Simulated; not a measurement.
# Er2In2, PBE +U: a self-consistent calculation at fixed positions

Program: an electronic-structure code (development build), plane waves with its own PAW datasets. The cell is a known structure type with other elements put in, at an estimated volume. It was generated, and needn't be a real material.

## Input

Lengths are in Å, energies in eV and positions fractional. Keys for the starting density, mixing and convergence are left out.

```yaml
crystal:
  lattice:
    - [3.74421, 3.74421, 0.0]
    - [3.74421, -3.74421, 0.0]
    - [0.0, 0.0, 3.558465]
  atoms:
    - { symbol: Er, position: [0.0, 0.0, 0.0], spin: 3.0 }
    - { symbol: Er, position: [0.5, 0.5, 0.0], spin: 3.0 }
    - { symbol: In, position: [0.0, 0.5, 0.5] }
    - { symbol: In, position: [0.5, 0.0, 0.5] }
kpoints:
  mp_grid: { grid: [4, 4, 5], shift: [0.5, 0.5, 0.0] }
magnetization:
  spin_polarized: true
scf:
  occupations: { method: methfessel_paxton, width: 0.1952 }
hamiltonian:
  pseudopotentials: { kind: paw }
  xc: pbe
  hubbard:
    sites: [{ species: Er, l: f, u_eff: 4.55 }]
    projectors: all-electron-ortho-atomic
basis:
  ecutwfc: 420
```

## Result

- Free energy: -35370.4420 eV per cell, -8842.6105 eV per atom (its zero depends on the PAW datasets)
- Energy extrapolated to zero smearing: -35370.4325 eV per cell
- Valence electrons: 70
- k-points at the start of the run: 40 (the crystal's symmetry wasn't imposed)
- Spin: collinear
- Total spin moment of the cell: about 5.6 μB

Electrons near each atom are the smooth valence density's integral over a sphere (radii in Å: Er 1.40, In 1.40). The spheres may overlap, only waves up to 11 Å⁻¹ are summed, and the values aren't ionic charges. The spin moments are the program's own, from other spheres that don't overlap.

| Atom | Electrons | Spin moment, μB |
|---|---|---|
| Er 1 | 19.91 | 2.75 |
| Er 2 | 19.91 | 2.75 |
| In 3 | 11.59 | 0.00 |
| In 4 | 11.60 | 0.00 |

Long-wave Fourier components of the smooth valence density, as the integral over the cell of the density times exp(-iG·r), in electrons:

| h k l | d, Å | Re | Im |
|---|---|---|---|
| 1 -1 0 | 3.744 | 14.7 | 0.00 |
| 1 1 0 | 3.744 | 14.7 | 0.00 |
| 0 0 1 | 3.558 | 14.4 | 0.00 |
| 0 2 0 | 2.648 | 39.7 | 0.00 |
| 2 0 0 | 2.648 | 39.7 | 0.00 |
| 1 1 1 | 2.579 | 38.8 | 0.00 |
| 1 1 -1 | 2.579 | 38.8 | 0.00 |
| 1 -1 1 | 2.579 | 38.8 | 0.00 |
| 1 -1 -1 | 2.579 | 38.8 | 0.00 |
| 0 2 1 | 2.124 | 11.7 | 0.00 |
| 0 2 -1 | 2.124 | 11.7 | 0.00 |
| 2 0 1 | 2.124 | 11.7 | 0.00 |
| 2 0 -1 | 2.124 | 11.7 | 0.00 |
| 2 -2 0 | 1.872 | 27.4 | 0.00 |

A later search on this cell and these settings reached a lower state, so the state above isn't the ground state. An open f shell has many self-consistent states, and a run often ends in a higher one.
